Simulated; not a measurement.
# RuCrS2, PBE0: a self-consistent calculation at fixed positions

Program: an electronic-structure code (development build), plane waves with its own PAW datasets. The cell is a known structure type with other elements put in, at an estimated volume. It was generated, and needn't be a real material.

## Input

Lengths are in Å, energies in eV and positions fractional. Keys for the starting density, mixing and convergence are left out.

```yaml
crystal:
  lattice:
    - [1.690258, 2.927613, 0.0]
    - [-1.690258, 2.927613, 0.0]
    - [-1.690258, 0.975868, 6.945217]
  atoms:
    - { symbol: Ru, position: [0.8327, 0.3346, 0.4982], spin: 2.0 }
    - { symbol: Cr, position: [0.3333, 0.3334, 0.9999], spin: 3.0 }
    - { symbol: S, position: [0.9403, 0.1194, 0.821] }
    - { symbol: S, position: [0.7253, 0.5494, 0.176] }
kpoints:
  mp_grid: { grid: [6, 6, 3], shift: [0, 0, 0] }
magnetization:
  spin_polarized: true
scf:
  occupations: { method: fermi_dirac }
hamiltonian:
  pseudopotentials: { kind: paw }
  xc: pbe0
basis:
  ecutwfc: 420
```

## Result

- Free energy: -11063.0685 eV per cell, -2765.7671 eV per atom (its zero depends on the PAW datasets)
- Energy extrapolated to zero smearing: -11063.0669 eV per cell
- Valence electrons: 42
- k-points at the start of the run: 34
- Spin: collinear
- Total spin moment of the cell: about 5.0 μB

Electrons near each atom are the smooth valence density's integral over a sphere (radii in Å: Ru 1.40, Cr 1.40, S 1.32). The spheres may overlap, only waves up to 11 Å⁻¹ are summed, and the values aren't ionic charges. The spin moments are the program's own, from other spheres that don't overlap.

| Atom | Electrons | Spin moment, μB |
|---|---|---|
| Ru 1 | 14.93 | 1.45 |
| Cr 2 | 13.84 | 2.73 |
| S 3 | 5.75 | -0.02 |
| S 4 | 5.77 | -0.02 |

Long-wave Fourier components of the smooth valence density, as its integral over the cell times exp(-iG·r), in electrons:

| h k l | d, Å | Re | Im |
|---|---|---|---|
| 0 0 1 | 6.945 | 2.93 | -0.11 |
| 0 0 2 | 3.473 | 17.0 | 0.18 |
| 1 0 0 | 2.899 | 1.97 | 3.51 |
| 1 1 0 | 2.899 | 1.97 | -3.51 |
| 0 1 1 | 2.899 | 1.98 | 3.51 |
| 0 1 0 | 2.818 | -9.59 | -16.4 |
| 1 0 -1 | 2.818 | -9.58 | -16.4 |
| 1 1 1 | 2.818 | -9.58 | 16.4 |
| 1 0 1 | 2.552 | -6.43 | -11.3 |
| 1 1 -1 | 2.552 | -6.43 | 11.3 |
| 0 1 2 | 2.552 | -6.43 | -11.3 |
| 0 1 -1 | 2.396 | -1.66 | -3.05 |
| 1 1 2 | 2.396 | -1.66 | 3.05 |
| 1 0 -2 | 2.396 | -1.66 | -3.05 |

This state isn't known to be the ground state. A hybrid can settle in a wrong state on a partly filled d or f shell, so these values are doubtful.
